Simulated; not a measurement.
# Pb6Y2, r2SCAN: a self-consistent calculation at fixed positions

Program: an electronic-structure code (development build), plane waves with its own PAW datasets. The cell is a known structure type with other elements put in, at an estimated volume, with no exact symmetry. It was generated, and needn't be a real material.

## Input

Lengths are in Å, energies in eV and positions fractional. Keys for the starting density, mixing and convergence are left out.

```yaml
crystal:
  lattice:
    - [4.85016278, -0.02906612, -4.75930903]
    - [-0.03019093, 4.78253213, -0.00112481]
    - [4.93446863, -0.03131574, 4.84361388]
  atoms:
    - { symbol: Pb, position: [0.255111, 0.447106, 0.693362] }
    - { symbol: Pb, position: [0.765595, 0.50975, 0.194834] }
    - { symbol: Pb, position: [0.983252, 0.005534, 0.475562] }
    - { symbol: Pb, position: [0.541593, 0.93754, 0.040165] }
    - { symbol: Pb, position: [0.205169, 0.530156, 0.234826] }
    - { symbol: Pb, position: [0.728684, 0.563606, 0.723861] }
    - { symbol: "Y", position: [0.995006, 0.068893, 0.038947] }
    - { symbol: "Y", position: [0.503094, 0.020415, 0.48639] }
kpoints:
  mp_grid: { grid: [3, 4, 3], shift: [0.5, 0.5, 0.0] }
magnetization:
  spin_polarized: false
scf:
  occupations: { method: fermi_dirac }
  lower_state_search: "off"
hamiltonian:
  pseudopotentials: { kind: paw }
  xc: r2scan
basis:
  ecutwfc: 500
```

## Result

- Free energy: -79245.2528 eV per cell, -9905.6566 eV per atom (its zero depends on the PAW datasets)
- Energy extrapolated to zero smearing: -79245.1660 eV per cell
- Valence electrons: 106
- k-points at the start of the run: 18
- Spin: not polarised

Electrons near each atom are the smooth valence density's integral over a sphere (radii in Å: Pb 1.40, Y 1.40). The spheres may overlap, only waves up to 11 Å⁻¹ are summed, and the values aren't ionic charges.

| Atom | Electrons |
|---|---|
| Pb 1 | 12.10 |
| Pb 2 | 12.27 |
| Pb 3 | 12.14 |
| Pb 4 | 12.18 |
| Pb 5 | 12.17 |
| Pb 6 | 12.09 |
| Y 7 | 8.94 |
| Y 8 | 8.82 |

Long-wave Fourier components of the smooth valence density, as its integral over the cell times exp(-iG·r), in electrons:

| h k l | d, Å | Re | Im |
|---|---|---|---|
| 0 0 1 | 6.913 | -1.40 | -8.09 |
| 1 0 0 | 6.794 | 2.90 | 5.19 |
| 1 0 1 | 4.891 | -3.88 | 0.30 |
| 1 0 -1 | 4.801 | -4.49 | 12.3 |
| 0 1 0 | 4.782 | -5.75 | 2.71 |
| 0 1 -1 | 3.950 | -2.83 | 7.33 |
| 1 -1 0 | 3.926 | 4.71 | 9.12 |
| 0 1 1 | 3.916 | 0.47 | -1.85 |
| 1 1 0 | 3.895 | -8.01 | -2.21 |
| 0 0 2 | 3.457 | -2.84 | -19.0 |
| 1 -1 1 | 3.441 | -4.79 | 14.2 |
| 1 1 1 | 3.398 | -4.47 | -10.9 |
| 2 0 0 | 3.397 | -4.75 | -6.82 |
| 1 1 -1 | 3.389 | -4.99 | -5.70 |

This state isn't known to be the ground state.
